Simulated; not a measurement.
# Se4Lu4, r2SCAN: a self-consistent calculation at fixed positions

Program: an electronic-structure code (development build), plane waves with its own PAW datasets. The cell is strained, with displaced atoms. It was generated, and needn't be a real material.

## Input

Lengths are in Å, energies in eV and positions fractional. Keys for the starting density, mixing and convergence are left out.

```yaml
crystal:
  lattice:
    - [-2.754059, 5.526314, 2.848948]
    - [2.79468, -2.748607, 5.709416]
    - [2.81446, 2.788364, 0.009988]
  atoms:
    - { symbol: Se, position: [0.259202, 0.330054, 0.834866] }
    - { symbol: Se, position: [0.233853, 0.884083, 0.403806] }
    - { symbol: Se, position: [0.733924, 0.118009, 0.630543] }
    - { symbol: Se, position: [0.713089, 0.603534, 0.077813] }
    - { symbol: Lu, position: [0.021486, 0.99867, 0.965652] }
    - { symbol: Lu, position: [0.956815, 0.508393, 0.528502] }
    - { symbol: Lu, position: [0.505528, 0.758484, 0.756542] }
    - { symbol: Lu, position: [0.469865, 0.26271, 0.249242] }
kpoints:
  mp_grid: { grid: [3, 3, 5], shift: [0.0, 0.0, 0.0] }
magnetization:
  spin_polarized: false
scf:
  occupations: { method: fermi_dirac }
  lower_state_search: "off"
hamiltonian:
  pseudopotentials: { kind: paw }
  xc: r2scan
basis:
  ecutwfc: 500
```

## Result

- Free energy: -80899.1392 eV per cell, -10112.3924 eV per atom (its zero depends on the PAW datasets)
- Energy extrapolated to zero smearing: -80899.0783 eV per cell
- Valence electrons: 164
- k-points at the start of the run: 23
- Spin: not polarised

Electrons near each atom are the smooth valence density's integral over a sphere (radii in Å: Se 1.40, Lu 1.40). The spheres may overlap, only waves up to 11 Å⁻¹ are summed, and the values aren't ionic charges.

| Atom | Electrons |
|---|---|
| Se 1 | 15.47 |
| Se 2 | 15.37 |
| Se 3 | 15.26 |
| Se 4 | 15.48 |
| Lu 5 | 23.07 |
| Lu 6 | 22.94 |
| Lu 7 | 22.99 |
| Lu 8 | 23.16 |

Long-wave Fourier components of the smooth valence density, as its integral over the cell times exp(-iG·r), in electrons:

| h k l | d, Å | Re | Im |
|---|---|---|---|
| 0 1 0 | 6.847 | 2.47 | -2.69 |
| 1 0 0 | 6.444 | -4.82 | -0.81 |
| 1 -1 0 | 5.088 | 11.0 | -14.0 |
| 1 1 0 | 4.378 | -2.65 | -10.4 |
| 0 0 1 | 3.792 | -0.63 | 14.5 |
| 1 0 1 | 3.782 | -7.95 | 4.69 |
| 0 2 0 | 3.424 | -0.61 | 1.80 |
| 0 1 1 | 3.393 | -2.68 | 3.88 |
| 1 -1 1 | 3.361 | 6.49 | 0.30 |
| 1 1 1 | 3.261 | 29.6 | -10.1 |
| 0 1 -1 | 3.246 | 25.5 | -4.03 |
| 1 -2 0 | 3.230 | 25.7 | 15.9 |
| 2 0 0 | 3.222 | 23.0 | 1.41 |
| 2 -1 0 | 3.099 | -12.8 | -20.3 |

This state isn't known to be the ground state.
